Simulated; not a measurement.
# AuLu, PBE: a self-consistent calculation at fixed positions

Program: an electronic-structure code (development build), plane waves with its own PAW datasets. The cell is disordered. It was generated, and needn't be a real material.

## Input

Lengths are in Å, energies in eV and positions fractional. Keys for the starting density, mixing and convergence are left out.

```yaml
crystal:
  lattice:
    - [3.392406, 0.038187, 0.143314]
    - [-0.157027, 3.603013, 0.540203]
    - [-0.36302, 0.006725, 3.876554]
  atoms:
    - { symbol: Au, position: [0.164804, 0.139636, 0.71162] }
    - { symbol: Lu, position: [0.67143, 0.744475, 0.257337] }
kpoints:
  mp_grid: { grid: [5, 5, 5], shift: [0.0, 0.0, 0.5] }
magnetization:
  spin_polarized: false
scf:
  occupations: { method: fermi_dirac }
  lower_state_search: "off"
hamiltonian:
  pseudopotentials: { kind: paw }
  xc: pbe
basis:
  ecutwfc: 420
```

## Result

- Free energy: -27883.1950 eV per cell, -13941.5975 eV per atom (its zero depends on the PAW datasets)
- Energy extrapolated to zero smearing: -27883.1751 eV per cell
- Valence electrons: 44
- k-points at the start of the run: 63
- Spin: not polarised

Electrons near each atom are the smooth valence density's integral over a sphere (radii in Å: Au 1.40, Lu 1.40). The spheres may overlap, only waves up to 11 Å⁻¹ are summed, and the values aren't ionic charges.

| Atom | Electrons |
|---|---|
| Au 1 | 17.89 |
| Lu 2 | 22.81 |

Long-wave Fourier components of the smooth valence density, as its integral over the cell times exp(-iG·r), in electrons:

| h k l | d, Å | Re | Im |
|---|---|---|---|
| 0 0 1 | 3.843 | -4.26 | -5.72 |
| 0 1 0 | 3.603 | 8.01 | 8.47 |
| 1 0 0 | 3.391 | -2.04 | 4.95 |
| 0 1 1 | 2.854 | 23.2 | 8.77 |
| 1 0 -1 | 2.605 | -23.1 | -11.0 |
| 1 -1 0 | 2.492 | 23.1 | 5.21 |
| 1 0 1 | 2.484 | 20.5 | 13.3 |
| 0 1 -1 | 2.449 | -23.4 | -5.32 |
| 1 1 0 | 2.447 | -16.1 | -16.4 |
| 1 -1 -1 | 2.239 | -10.0 | 4.64 |
| 1 1 1 | 2.132 | 1.43 | 11.1 |
| 1 1 -1 | 2.003 | 1.04 | -6.78 |
| 1 -1 1 | 1.968 | 4.41 | -4.62 |
| 0 0 2 | 1.922 | -17.7 | -1.93 |

This state isn't known to be the ground state.
